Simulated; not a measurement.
# O6TlCs3, revPBE0: a self-consistent calculation at fixed positions

Program: an electronic-structure code (development build), plane waves with its own PAW datasets. The cell is a known structure type with other elements put in, at an estimated volume. It was generated, and needn't be a real material.

## Input

Lengths are in Å, energies in eV and positions fractional. Keys for the starting density, mixing and convergence are left out.

```yaml
crystal:
  lattice:
    - [0.0, 6.566021, 0.0]
    - [6.566021, 0.0, 0.0]
    - [3.28301, 3.28301, -4.661004]
  atoms:
    - { symbol: O, position: [0.0, 0.29, 0.0] }
    - { symbol: O, position: [0.29, 0.0, 0.0] }
    - { symbol: O, position: [0.0, 0.71, 0.0] }
    - { symbol: O, position: [0.71, 0.0, 0.0] }
    - { symbol: Tl, position: [0.0, 0.0, 0.0] }
    - { symbol: O, position: [0.21, 0.21, 0.58] }
    - { symbol: O, position: [0.79, 0.79, 0.42] }
    - { symbol: Cs, position: [0.5, 0.5, 0.0] }
    - { symbol: Cs, position: [0.75, 0.25, 0.5] }
    - { symbol: Cs, position: [0.25, 0.75, 0.5] }
kpoints:
  mp_grid: { grid: [2, 2, 2], shift: [0, 0, 0] }
magnetization:
  spin_polarized: false
scf:
  occupations: { method: gaussian, width: 0.0134 }
hamiltonian:
  pseudopotentials: { kind: paw }
  xc: revpbe0
basis:
  ecutwfc: 420
```

## Result

The hybrid ran on the mesh above. Its free energy and density were then corrected to a 4×4×4 mesh, by adding the change that a revPBE run showed between the two meshes.

- Free energy: -31883.1724 eV per cell, -3188.3172 eV per atom (its zero depends on the PAW datasets)
- Valence electrons: 76
- k-points at the start of the run: 4
- Spin: not polarised

Electrons near each atom are the smooth valence density's integral over a sphere (radii in Å: O 0.95, Tl 1.40, Cs 1.40). The spheres may overlap, only waves up to 11 Å⁻¹ are summed, and the values aren't ionic charges.

| Atom | Electrons |
|---|---|
| O 1 | 5.57 |
| O 2 | 5.57 |
| O 3 | 5.57 |
| O 4 | 5.57 |
| Tl 5 | 12.74 |
| O 6 | 5.55 |
| O 7 | 5.55 |
| Cs 8 | 6.70 |
| Cs 9 | 6.70 |
| Cs 10 | 6.70 |

Long-wave Fourier components of the smooth valence density, as its integral over the cell times exp(-iG·r), in electrons:

| h k l | d, Å | Re | Im |
|---|---|---|---|
| 0 1 0 | 5.368 | 15.2 | 0.00 |
| 0 1 1 | 5.368 | 15.2 | 0.00 |
| 1 0 0 | 5.368 | 15.2 | 0.00 |
| 1 0 1 | 5.368 | 15.2 | 0.00 |
| 0 0 1 | 4.661 | 16.0 | 0.00 |
| 1 -1 0 | 4.643 | 9.33 | 0.00 |
| 1 1 1 | 4.643 | 9.33 | 0.00 |
| 1 1 0 | 3.289 | 4.87 | 0.00 |
| 1 1 2 | 3.289 | 4.87 | 0.00 |
| 1 -1 1 | 3.289 | 4.87 | 0.00 |
| 1 -1 -1 | 3.289 | 4.87 | 0.00 |
| 0 2 1 | 3.283 | 28.3 | 0.00 |
| 2 0 1 | 3.283 | 28.3 | 0.00 |
| 0 1 -1 | 2.809 | 4.07 | 0.00 |

This state isn't known to be the ground state.
